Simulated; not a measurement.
# NiLi2O5FeBa, r2SCAN: a self-consistent calculation at fixed positions

Program: an electronic-structure code (development build), plane waves with its own PAW datasets. The cell is a stack of two films. It was generated, and needn't be a real material.

## Input

Lengths are in Å, energies in eV and positions fractional. Keys for the starting density, mixing and convergence are left out.

```yaml
crystal:
  lattice:
    - [3.442815, -0.0284, 0.059905]
    - [-0.666402, -4.457475, 0.013179]
    - [0.143771, -0.046578, 8.298314]
  atoms:
    - { symbol: Ni, position: [0.668553, 0.908832, 0.199099], spin: 2.0 }
    - { symbol: Li, position: [0.428924, 0.396724, 0.299201] }
    - { symbol: Li, position: [0.961521, 0.418966, 0.080539] }
    - { symbol: O, position: [0.27354, 0.156282, 0.134061] }
    - { symbol: O, position: [0.038309, 0.680309, 0.234365] }
    - { symbol: Fe, position: [0.850001, 0.784213, 0.563109], spin: -4.0 }
    - { symbol: O, position: [0.845686, 0.79144, 0.817939] }
    - { symbol: O, position: [0.857189, 0.269138, 0.569254] }
    - { symbol: O, position: [0.330509, 0.767135, 0.578944] }
    - { symbol: Ba, position: [0.301389, 0.27249, 0.814952] }
kpoints:
  mp_grid: { grid: [5, 4, 2], shift: [0.0, 0.5, 0.5] }
magnetization:
  spin_polarized: true
scf:
  occupations: { method: gaussian, width: 0.0221 }
hamiltonian:
  pseudopotentials: { kind: paw }
  xc: r2scan
total_charge: 2
basis:
  ecutwfc: 500
```

## Result

- Free energy: -19562.4274 eV per cell, -1956.2427 eV per atom (its zero depends on the PAW datasets)
- Energy extrapolated to zero smearing: -19562.4272 eV per cell
- Valence electrons: 78
- k-points at the start of the run: 20
- Spin: collinear
- Total spin moment of the cell: about -4.8 μB

Electrons near each atom are the smooth valence density's integral over a sphere (radii in Å: Ni 1.38, Li 1.40, O 0.95, Fe 1.40, Ba 1.40). The spheres may overlap, only waves up to 11 Å⁻¹ are summed, and the values aren't ionic charges. The spin moments are the program's own, from other spheres that don't overlap.

| Atom | Electrons | Spin moment, μB |
|---|---|---|
| Ni 1 | 17.53 | 1.27 |
| Li 2 | 3.28 | 0.00 |
| Li 3 | 4.05 | 0.00 |
| O 4 | 5.59 | -0.11 |
| O 5 | 5.59 | -0.08 |
| Fe 6 | 16.22 | -3.13 |
| O 7 | 5.39 | -0.83 |
| O 8 | 5.36 | -0.83 |
| O 9 | 5.76 | -0.37 |
| Ba 10 | 7.33 | -0.03 |

Long-wave Fourier components of the smooth valence density, as its integral over the cell times exp(-iG·r), in electrons:

| h k l | d, Å | Re | Im |
|---|---|---|---|
| 0 0 1 | 8.294 | -7.10 | -6.25 |
| 0 1 0 | 4.463 | 13.2 | 18.5 |
| 0 0 2 | 4.147 | -10.5 | -25.4 |
| 0 1 1 | 3.948 | 4.83 | -19.3 |
| 0 1 -1 | 3.912 | -0.03 | -3.88 |
| 1 0 0 | 3.408 | 6.23 | 14.9 |
| 1 0 1 | 3.192 | -3.31 | 0.25 |
| 1 0 -1 | 3.113 | -8.95 | -13.9 |
| 0 1 2 | 3.054 | 3.01 | -11.6 |
| 0 1 -2 | 3.022 | -14.5 | 7.39 |
| 1 -1 0 | 2.912 | 10.9 | 4.51 |
| 1 -1 1 | 2.768 | 9.07 | 7.41 |
| 0 0 3 | 2.765 | -25.8 | 24.1 |
| 1 -1 -1 | 2.728 | -7.81 | -3.20 |

A later search on this cell and these settings reached a state 1.9 meV per atom lower, so the state above isn't the ground state.
